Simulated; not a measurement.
# PdNiO4, PBE +U with spin-orbit coupling: a self-consistent calculation at fixed positions

Program: an electronic-structure code (development build), plane waves with its own PAW datasets. The cell is a crystal's, with a point defect. It was generated, and needn't be a real material.

## Input

Lengths are in Å, energies in eV and positions fractional. Keys for the starting density, mixing and convergence are left out.

```yaml
crystal:
  lattice:
    - [-2.60636, 0.005286, 2.624936]
    - [2.588052, 0.005557, 2.606627]
    - [0.000271, 5.220952, 0.010844]
  atoms:
    - { symbol: Pd, position: [0.00454, 0.978592, 0.003813], spin: 1, spin_axis: [0.6465, 0.27548, 0.71144] }
    - { symbol: Ni, position: [0.508341, 0.500371, 0.501206], spin: 2, spin_axis: [0.6465, 0.27548, 0.71144] }
    - { symbol: O, position: [0.990069, 0.482158, 0.247741] }
    - { symbol: O, position: [0.488727, 0.976807, 0.742205] }
    - { symbol: O, position: [0.006421, 0.504875, 0.740114] }
    - { symbol: O, position: [0.517312, 0.001226, 0.267606] }
kpoints:
  mp_grid: { grid: [5, 5, 4], shift: [0.5, 0.0, 0.0] }
magnetization:
  noncollinear: true
  spin_orbit: true
scf:
  occupations: { method: fermi_dirac }
hamiltonian:
  pseudopotentials: { kind: paw_fr }
  xc: pbe
  hubbard:
    projectors: all-electron-ortho-atomic
    sites: [{ species: Ni, l: d, u_eff: 3.64 }]
total_charge: -2
basis:
  ecutwfc: 420
```

## Result

- Free energy: -15055.6410 eV per cell, -2509.2735 eV per atom (its zero depends on the PAW datasets)
- Energy extrapolated to zero smearing: -15055.5669 eV per cell
- Valence electrons: 62
- k-points at the start of the run: 100
- Spin: spinor wavefunctions
- Total spin moment of the cell: about (1.4, 0.4, 1.8) μB

Electrons near each atom are the smooth valence density's integral over a sphere (radii in Å: Pd 1.40, Ni 1.38, O 0.95). The spheres may overlap, only waves up to 11 Å⁻¹ are summed, and the values aren't ionic charges. The spin moments are the program's own, under a smooth weight round each atom that overlaps its neighbours', so an atom can show some of a neighbour's spin and they needn't add up to the total.

| Atom | Electrons | Spin moment (x, y, z), μB |
|---|---|---|
| Pd 1 | 17.28 | 0.01, 0.00, 0.02 |
| Ni 2 | 17.42 | 0.91, 0.28, 1.18 |
| O 3 | 5.58 | 0.11, 0.03, 0.15 |
| O 4 | 5.58 | 0.12, 0.04, 0.16 |
| O 5 | 5.58 | 0.12, 0.04, 0.16 |
| O 6 | 5.58 | 0.12, 0.04, 0.16 |

Eigenvalues of the Hubbard occupation matrices (spin and orbital together):

- Ni 2 3d: 0.27 0.30 0.89 0.99 0.99 0.99 0.99 1.00 1.00 1.00

Long-wave Fourier components of the smooth valence density, as its integral over the cell times exp(-iG·r), in electrons:

| h k l | d, Å | Re | Im |
|---|---|---|---|
| 0 0 1 | 5.221 | -1.95 | -0.22 |
| 1 0 0 | 3.699 | -1.43 | 0.69 |
| 0 1 0 | 3.673 | -1.61 | 2.08 |
| 1 0 1 | 3.022 | 26.9 | -1.47 |
| 1 0 -1 | 3.014 | 24.4 | -0.65 |
| 0 1 1 | 3.008 | 23.3 | 1.05 |
| 0 1 -1 | 3.000 | 25.7 | 1.89 |
| 1 1 0 | 2.616 | 6.86 | -0.42 |
| 0 0 2 | 2.611 | 6.85 | -0.81 |
| 1 -1 0 | 2.597 | 6.60 | -1.34 |
| 1 1 1 | 2.342 | -1.61 | 1.45 |
| 1 1 -1 | 2.335 | -2.25 | 1.69 |
| 1 -1 -1 | 2.325 | -2.17 | -0.79 |
| 1 -1 1 | 2.325 | -1.85 | -1.08 |

This state isn't known to be the ground state.
